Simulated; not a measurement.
# Ca8O2Sb4, PBE: a self-consistent calculation at fixed positions

Program: an electronic-structure code (development build), plane waves with its own PAW datasets. The cell is a slab in vacuum. It was generated, and needn't be a real material.

## Input

Lengths are in Å, energies in eV and positions fractional. Keys for the starting density, mixing and convergence are left out.

```yaml
crystal:
  lattice:
    - [10.585714, 0.0, 0.0]
    - [3.142521, 8.323372, 0.0]
    - [0.0, 0.0, 19.93346504]
  atoms:
    - { symbol: Ca, position: [0.400368, 0.02553, 0.42022396] }
    - { symbol: Ca, position: [0.017871, 0.045794, 0.52339255] }
    - { symbol: Ca, position: [0.708578, 0.992977, 0.47481266] }
    - { symbol: Ca, position: [0.288145, 0.057283, 0.57730507] }
    - { symbol: Ca, position: [0.102458, 0.363688, 0.43992344] }
    - { symbol: Ca, position: [0.707345, 0.362271, 0.54769615] }
    - { symbol: Ca, position: [0.306678, 0.710744, 0.48279936] }
    - { symbol: Ca, position: [0.920144, 0.731359, 0.59573181] }
    - { symbol: O, position: [0.180758, 0.006322, 0.4616628] }
    - { symbol: O, position: [0.787227, 0.063137, 0.55218085] }
    - { symbol: Sb, position: [0.964626, 0.74268, 0.42552644] }
    - { symbol: Sb, position: [0.562894, 0.780767, 0.53344418] }
    - { symbol: Sb, position: [0.826216, 0.256362, 0.40426819] }
    - { symbol: Sb, position: [0.420159, 0.302187, 0.50844336] }
kpoints:
  mp_grid: { grid: [2, 2, 1], shift: [0.0, 0.0, 0.0] }
magnetization:
  spin_polarized: false
scf:
  occupations: { method: fermi_dirac }
hamiltonian:
  pseudopotentials: { kind: paw }
  xc: pbe
basis:
  ecutwfc: 420
efield:
  axis: 3
  dipole_correction: true
  amplitude: -0.128
```

## Result

- Free energy: -41611.7425 eV per cell, -2972.2673 eV per atom (its zero depends on the PAW datasets)
- Energy extrapolated to zero smearing: -41611.5975 eV per cell
- Valence electrons: 152
- k-points at the start of the run: 4
- Spin: not polarised

Electrons near each atom are the smooth valence density's integral over a sphere (radii in Å: Ca 1.40, O 0.95, Sb 1.40). The spheres may overlap, only waves up to 11 Å⁻¹ are summed, and the values aren't ionic charges.

| Atom | Electrons |
|---|---|
| Ca 1 | 8.43 |
| Ca 2 | 8.68 |
| Ca 3 | 8.84 |
| Ca 4 | 8.39 |
| Ca 5 | 8.31 |
| Ca 6 | 8.35 |
| Ca 7 | 8.33 |
| Ca 8 | 8.25 |
| O 9 | 5.57 |
| O 10 | 5.60 |
| Sb 11 | 13.04 |
| Sb 12 | 13.14 |
| Sb 13 | 13.00 |
| Sb 14 | 13.10 |

Long-wave Fourier components of the smooth valence density, as its integral over the cell times exp(-iG·r), in electrons:

| h k l | d, Å | Re | Im |
|---|---|---|---|
| 0 0 1 | 19.933 | -139 | -7.14 |
| 0 0 2 | 9.967 | 106 | 11.3 |
| 1 0 0 | 9.903 | 5.74 | 7.75 |
| 1 0 1 | 8.869 | -2.45 | -13.7 |
| 1 0 -1 | 8.869 | -2.35 | 2.40 |
| 0 1 0 | 8.323 | 28.1 | -4.81 |
| 1 1 0 | 7.891 | 0.00 | 2.48 |
| 0 1 1 | 7.681 | -32.4 | 5.32 |
| 0 1 -1 | 7.681 | -19.9 | 3.13 |
| 1 1 1 | 7.337 | 0.01 | -4.26 |
| 1 1 -1 | 7.337 | -1.24 | -1.02 |
| 1 0 2 | 7.025 | -4.15 | 14.8 |
| 1 0 -2 | 7.025 | -7.75 | -14.0 |
| 0 0 3 | 6.644 | -63.2 | -10.8 |

This state isn't known to be the ground state.
